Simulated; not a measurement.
# Li2O8P2Ni2, a composed functional: a self-consistent calculation at fixed positions

Program: an electronic-structure code (development build), plane waves with its own PAW datasets. The cell is a slab in vacuum. It was generated, and needn't be a real material.

## Input

Lengths are in Å, energies in eV and positions fractional. Keys for the starting density, mixing and convergence are left out.

```yaml
crystal:
  lattice:
    - [4.763737, 0.0, 0.0]
    - [-1.88546, -4.372647, 0.0]
    - [0.0, 0.0, 21.7520814]
  atoms:
    - { symbol: Li, position: [0.322955, 0.671987, 0.39174536] }
    - { symbol: Li, position: [0.685883, 0.318784, 0.53014199] }
    - { symbol: O, position: [0.755543, 0.253141, 0.44859924] }
    - { symbol: O, position: [0.248964, 0.742109, 0.58389551] }
    - { symbol: O, position: [0.256967, 0.751703, 0.47547669] }
    - { symbol: O, position: [0.761789, 0.239354, 0.6092328] }
    - { symbol: P, position: [0.659526, 0.360767, 0.39248986] }
    - { symbol: P, position: [0.355425, 0.658582, 0.52779581] }
    - { symbol: O, position: [0.761036, 0.704877, 0.39088126] }
    - { symbol: O, position: [0.263621, 0.325753, 0.52776332] }
    - { symbol: O, position: [0.702291, 0.758606, 0.52685982] }
    - { symbol: O, position: [0.311769, 0.244559, 0.3907672] }
    - { symbol: Ni, position: [0.010762, 0.004645, 0.45689177] }
    - { symbol: Ni, position: [0.016666, 0.992173, 0.59655828] }
kpoints:
  mp_grid: { grid: [4, 4, 1], shift: [0.5, 0.5, 0.0] }
magnetization:
  spin_polarized: false
scf:
  occupations: { method: gaussian, width: 0.1543 }
  lower_state_search: "off"
hamiltonian:
  pseudopotentials: { kind: paw }
  xc: { exchange: { pbe: 0.51, b88: 0.49 }, correlation: lyp }
efield:
  axis: 3
  dipole_correction: true
basis:
  ecutwfc: 420
```

## Result

- Free energy: -18161.4421 eV per cell, -1297.2459 eV per atom (its zero depends on the PAW datasets)
- Energy extrapolated to zero smearing: -18161.3630 eV per cell
- Valence electrons: 100
- k-points at the start of the run: 8
- Spin: not polarised

Electrons near each atom are the smooth valence density's integral over a sphere (radii in Å: Li 1.40, O 0.95, P 1.39, Ni 1.38). The spheres may overlap, only waves up to 11 Å⁻¹ are summed, and the values aren't ionic charges.

| Atom | Electrons |
|---|---|
| Li 1 | 3.21 |
| Li 2 | 3.92 |
| O 3 | 6.00 |
| O 4 | 6.00 |
| O 5 | 6.15 |
| O 6 | 5.39 |
| P 7 | 8.96 |
| P 8 | 11.88 |
| O 9 | 5.90 |
| O 10 | 6.00 |
| O 11 | 5.93 |
| O 12 | 5.89 |
| Ni 13 | 17.66 |
| Ni 14 | 17.34 |

Long-wave Fourier components of the smooth valence density, as its integral over the cell times exp(-iG·r), in electrons:

| h k l | d, Å | Re | Im |
|---|---|---|---|
| 0 0 1 | 21.752 | -88.0 | 0.40 |
| 0 0 2 | 10.876 | 57.3 | -0.80 |
| 0 0 3 | 7.251 | -20.4 | 0.61 |
| 0 0 4 | 5.438 | -9.14 | 1.18 |
| 1 0 0 | 4.374 | 22.3 | -2.12 |
| 0 1 0 | 4.373 | 22.0 | 0.64 |
| 0 0 5 | 4.350 | 23.0 | -5.08 |
| 1 0 1 | 4.288 | -18.5 | 9.22 |
| 1 0 -1 | 4.288 | -21.2 | -3.81 |
| 0 1 1 | 4.287 | -20.8 | 5.05 |
| 0 1 -1 | 4.287 | -18.5 | -7.77 |
| 1 0 2 | 4.058 | 10.5 | -12.8 |
| 1 0 -2 | 4.058 | 15.9 | 4.95 |
| 0 1 2 | 4.057 | 15.5 | -5.73 |

This state isn't known to be the ground state.
